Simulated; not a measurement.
# S6P2Ag2, a composed functional: a self-consistent calculation at fixed positions

Program: an electronic-structure code (development build), plane waves with its own PAW datasets. The cell is strained, with displaced atoms. It was generated, and needn't be a real material.

## Input

Lengths are in Å, energies in eV and positions fractional. Keys for the starting density, mixing and convergence are left out.

```yaml
crystal:
  lattice:
    - [5.657528, 3.532583, -0.024906]
    - [5.709686, -3.616134, 0.067489]
    - [1.597401, -3.514934, -5.440102]
  atoms:
    - { symbol: S, position: [0.158363, 0.133288, 0.058336] }
    - { symbol: S, position: [0.797394, 0.869168, 0.939339] }
    - { symbol: P, position: [0.349523, 0.906765, 0.394672] }
    - { symbol: P, position: [0.627319, 0.067789, 0.636636] }
    - { symbol: S, position: [0.26569, 0.239273, 0.504744] }
    - { symbol: S, position: [0.756222, 0.778256, 0.513802] }
    - { symbol: S, position: [0.265485, 0.670722, 0.629237] }
    - { symbol: S, position: [0.718736, 0.327724, 0.379508] }
    - { symbol: Ag, position: [0.276311, 0.743246, 0.998861] }
    - { symbol: Ag, position: [0.71938, 0.276831, 0.997495] }
kpoints:
  mp_grid: { grid: [2, 2, 2], shift: [0, 0, 0] }
magnetization:
  spin_polarized: false
scf:
  occupations: { method: cold, width: 0.1247 }
hamiltonian:
  pseudopotentials: { kind: paw }
  xc:
    exchange: pbe
    correlation: pbe
    exx: { coeff: 0.401, omega: 0.236 }
basis:
  ecutwfc: 420
```

## Result

The hybrid ran on the mesh above. Its free energy and density were then corrected to a 3×4×4 mesh, by adding the change that a PBE run showed between the two meshes.

- Free energy: -22120.9377 eV per cell, -2212.0938 eV per atom (its zero depends on the PAW datasets)
- Valence electrons: 84
- k-points at the start of the run: 8
- Spin: not polarised

Electrons near each atom are the smooth valence density's integral over a sphere (radii in Å: S 1.32, P 1.39, Ag 1.40). The spheres may overlap, only waves up to 11 Å⁻¹ are summed, and the values aren't ionic charges.

| Atom | Electrons |
|---|---|
| S 1 | 5.59 |
| S 2 | 5.87 |
| P 3 | 5.19 |
| P 4 | 5.84 |
| S 5 | 5.37 |
| S 6 | 5.18 |
| S 7 | 5.49 |
| S 8 | 5.34 |
| Ag 9 | 17.88 |
| Ag 10 | 17.90 |

Long-wave Fourier components of the smooth valence density, as the integral over the cell of the density times exp(-iG·r), in electrons:

| h k l | d, Å | Re | Im |
|---|---|---|---|
| 1 0 0 | 5.627 | -8.25 | 0.20 |
| 0 1 1 | 5.606 | -6.24 | 0.56 |
| 0 0 1 | 5.491 | 20.8 | 1.62 |
| 1 1 0 | 5.469 | 27.8 | -0.70 |
| 0 1 0 | 5.027 | 5.27 | 0.43 |
| 1 0 -1 | 4.882 | 2.27 | 1.45 |
| 1 1 1 | 4.541 | 22.8 | -3.94 |
| 1 -1 -1 | 3.573 | -16.3 | -0.25 |
| 1 1 -1 | 3.436 | 34.0 | -1.33 |
| 1 0 1 | 3.380 | 0.00 | 0.03 |
| 1 2 1 | 3.361 | -8.74 | -1.57 |
| 0 1 2 | 3.326 | 1.88 | -0.18 |
| 2 1 0 | 3.325 | -14.2 | -1.78 |
| 1 -1 0 | 3.031 | -21.5 | -1.34 |

This state isn't known to be the ground state.
